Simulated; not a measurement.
# NaBeH3, a composed functional: a self-consistent calculation at fixed positions

Program: an electronic-structure code (development build), plane waves with its own PAW datasets. The cell matches entry 4343940 of the Crystallography Open Database, at 0.965 times its volume per atom.

## Input

Lengths are in Å, energies in eV and positions fractional. Keys for the starting density, mixing and convergence are left out.

```yaml
crystal:
  lattice:
    - [3.22766973, 0.0, 0.0]
    - [0.0, 3.22766973, 0.0]
    - [0.0, 0.0, 3.22766973]
  atoms:
    - { symbol: Na, position: [0.5, 0.5, 0.5] }
    - { symbol: Be, position: [0.0, 0.0, 0.0] }
    - { symbol: H, position: [0.0, 0.0, 0.5] }
    - { symbol: H, position: [0.5, 0.0, 0.0] }
    - { symbol: H, position: [0.0, 0.5, 0.0] }
kpoints:
  mp_grid: { grid: [6, 6, 6], shift: [0.5, 0.5, 0.5] }
magnetization:
  spin_polarized: false
scf:
  occupations: { method: fermi_dirac }
  lower_state_search: "off"
hamiltonian:
  pseudopotentials: { kind: paw }
  xc: { exchange: { rpbe: 0.85, slater: 0.15 }, correlation: lda }
basis:
  ecutwfc: 420
```

## Result

- Free energy: -1640.5650 eV per cell, -328.1130 eV per atom (its zero depends on the PAW datasets)
- Energy extrapolated to zero smearing: -1640.5650 eV per cell
- Valence electrons: 14
- k-points at the start of the run: 10
- Spin: not polarised

Electrons near each atom are the smooth valence density's integral over a sphere (radii in Å: Na 1.40, Be 1.31, H 0.66). The spheres may overlap, only waves up to 11 Å⁻¹ are summed, and the values aren't ionic charges.

| Atom | Electrons |
|---|---|
| Na 1 | 8.49 |
| Be 2 | 2.31 |
| H 3 | 0.76 |
| H 4 | 0.76 |
| H 5 | 0.76 |

Long-wave Fourier components of the smooth valence density, as its integral over the cell times exp(-iG·r), in electrons:

| h k l | d, Å | Re | Im |
|---|---|---|---|
| 0 0 1 | 3.228 | -5.39 | 0.00 |
| 0 1 0 | 3.228 | -5.39 | 0.00 |
| 1 0 0 | 3.228 | -5.39 | 0.00 |
| 0 1 1 | 2.282 | 5.36 | 0.00 |
| 0 1 -1 | 2.282 | 5.36 | 0.00 |
| 1 0 1 | 2.282 | 5.36 | 0.00 |
| 1 0 -1 | 2.282 | 5.36 | 0.00 |
| 1 1 0 | 2.282 | 5.36 | 0.00 |
| 1 -1 0 | 2.282 | 5.36 | 0.00 |
| 1 1 1 | 1.863 | -6.47 | 0.00 |
| 1 1 -1 | 1.863 | -6.47 | 0.00 |
| 1 -1 1 | 1.863 | -6.47 | 0.00 |
| 1 -1 -1 | 1.863 | -6.47 | 0.00 |
| 0 0 2 | 1.614 | 5.43 | 0.00 |

This state isn't known to be the ground state.
